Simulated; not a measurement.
# O2Co2, a composed functional: a self-consistent calculation at fixed positions

Program: an electronic-structure code (development build), plane waves with its own PAW datasets. The cell is strained, with displaced atoms. It was generated, and needn't be a real material.

## Input

Lengths are in Å, energies in eV and positions fractional. Keys for the starting density, mixing and convergence are left out.

```yaml
crystal:
  lattice:
    - [-2.17279, 4.313521, 2.134101]
    - [2.141421, -0.009178, 2.121086]
    - [2.137994, 2.142238, -0.005751]
  atoms:
    - { symbol: O, position: [0.259091, 0.710324, 0.491911] }
    - { symbol: O, position: [0.769524, 0.269096, 0.475315] }
    - { symbol: Co, position: [0.970491, 0.051506, 0.918211] }
    - { symbol: Co, position: [0.48626, 0.491109, 0.074478] }
kpoints:
  mp_grid: { grid: [4, 7, 7], shift: [0.0, 0.0, 0.0] }
magnetization:
  spin_polarized: false
scf:
  occupations: { method: methfessel_paxton, width: 0.0351 }
  lower_state_search: "off"
hamiltonian:
  pseudopotentials: { kind: paw }
  xc: { exchange: { rpw86: 0.44, slater: 0.56 }, correlation: pbe }
basis:
  ecutwfc: 420
```

## Result

- Free energy: -11284.9854 eV per cell, -2821.2463 eV per atom (its zero depends on the PAW datasets)
- Energy extrapolated to zero smearing: -11284.9852 eV per cell
- Valence electrons: 46
- k-points at the start of the run: 99
- Spin: not polarised

Electrons near each atom are the smooth valence density's integral over a sphere (radii in Å: O 0.95, Co 1.39). The spheres may overlap, only waves up to 11 Å⁻¹ are summed, and the values aren't ionic charges.

| Atom | Electrons |
|---|---|
| O 1 | 5.57 |
| O 2 | 5.61 |
| Co 3 | 16.91 |
| Co 4 | 16.72 |

Long-wave Fourier components of the smooth valence density, as its integral over the cell times exp(-iG·r), in electrons:

| h k l | d, Å | Re | Im |
|---|---|---|---|
| 1 0 0 | 4.972 | 0.14 | 1.42 |
| 1 0 1 | 2.587 | -1.70 | 11.8 |
| 0 1 1 | 2.578 | 1.76 | 6.99 |
| 0 1 0 | 2.568 | -2.02 | -4.39 |
| 2 0 0 | 2.486 | 14.2 | 7.43 |
| 1 -1 0 | 2.476 | 13.7 | 7.03 |
| 0 0 1 | 2.471 | 12.3 | -0.32 |
| 1 1 1 | 2.462 | 13.7 | -0.06 |
| 2 0 1 | 2.152 | 22.6 | 4.46 |
| 1 -1 -1 | 2.147 | 25.3 | 3.23 |
| 1 1 0 | 2.127 | 26.1 | -0.12 |
| 2 -1 0 | 1.978 | -1.53 | 4.82 |
| 1 0 -1 | 1.964 | 0.44 | -7.99 |
| 2 1 1 | 1.959 | -2.31 | 7.32 |

This state isn't known to be the ground state.
